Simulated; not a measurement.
# Pr2Lu2Se6, PBEsol: a self-consistent calculation at fixed positions

Program: an electronic-structure code (development build), plane waves with its own PAW datasets. The cell is a slab in vacuum. It was generated, and needn't be a real material.

## Input

Lengths are in Å, energies in eV and positions fractional. Keys for the starting density, mixing and convergence are left out.

```yaml
crystal:
  lattice:
    - [6.692853, 0.0, 0.0]
    - [1.154406, -3.7204, 0.0]
    - [0.0, 0.0, 25.00637656]
  atoms:
    - { symbol: Pr, position: [0.505244, 0.718651, 0.34264191] }
    - { symbol: Pr, position: [0.483365, 0.266374, 0.52921337] }
    - { symbol: Lu, position: [0.008793, 0.014509, 0.43106085] }
    - { symbol: Lu, position: [0.993904, 0.97475, 0.63540389] }
    - { symbol: Se, position: [0.284094, 0.345074, 0.41494518] }
    - { symbol: Se, position: [0.696497, 0.621646, 0.60942483] }
    - { symbol: Se, position: [0.691726, 0.639462, 0.4633598] }
    - { symbol: Se, position: [0.261325, 0.369936, 0.6600867] }
    - { symbol: Se, position: [0.820812, 0.08202, 0.3399133] }
    - { symbol: Se, position: [0.178494, 0.898986, 0.53845387] }
kpoints:
  mp_grid: { grid: [3, 5, 1], shift: [0.0, 0.0, 0.0] }
magnetization:
  spin_polarized: false
scf:
  occupations: { method: methfessel_paxton, width: 0.0702 }
  lower_state_search: "off"
hamiltonian:
  pseudopotentials: { kind: paw }
  xc: pbesol
efield:
  axis: 3
  dipole_correction: true
basis:
  ecutwfc: 420
```

## Result

- Free energy: -75464.1531 eV per cell, -7546.4153 eV per atom (its zero depends on the PAW datasets)
- Energy extrapolated to zero smearing: -75464.1501 eV per cell
- Valence electrons: 172
- k-points at the start of the run: 8
- Spin: not polarised

Electrons near each atom are the smooth valence density's integral over a sphere (radii in Å: Pr 1.40, Lu 1.40, Se 1.40). The spheres may overlap, only waves up to 11 Å⁻¹ are summed, and the values aren't ionic charges.

| Atom | Electrons |
|---|---|
| Pr 1 | 10.46 |
| Pr 2 | 10.45 |
| Lu 3 | 22.98 |
| Lu 4 | 22.93 |
| Se 5 | 15.21 |
| Se 6 | 15.03 |
| Se 7 | 15.12 |
| Se 8 | 15.04 |
| Se 9 | 15.18 |
| Se 10 | 15.21 |

Long-wave Fourier components of the smooth valence density, as its integral over the cell times exp(-iG·r), in electrons:

| h k l | d, Å | Re | Im |
|---|---|---|---|
| 0 0 1 | 25.006 | -133 | 2.11 |
| 0 0 2 | 12.503 | 44.2 | -0.64 |
| 0 0 3 | 8.335 | 29.5 | -7.06 |
| 1 0 0 | 6.392 | 22.7 | -2.48 |
| 0 0 4 | 6.252 | -47.6 | 19.7 |
| 1 0 1 | 6.193 | -3.61 | 12.2 |
| 1 0 -1 | 6.193 | -30.0 | -5.68 |
| 1 0 2 | 5.691 | -7.65 | -12.2 |
| 1 0 -2 | 5.691 | 12.4 | 2.29 |
| 1 0 3 | 5.072 | 6.20 | -0.48 |
| 1 0 -3 | 5.072 | 19.2 | 12.3 |
| 0 0 5 | 5.001 | 20.2 | -30.1 |
| 1 0 4 | 4.469 | -4.23 | 18.3 |
| 1 0 -4 | 4.469 | -36.8 | -27.2 |

This state isn't known to be the ground state.
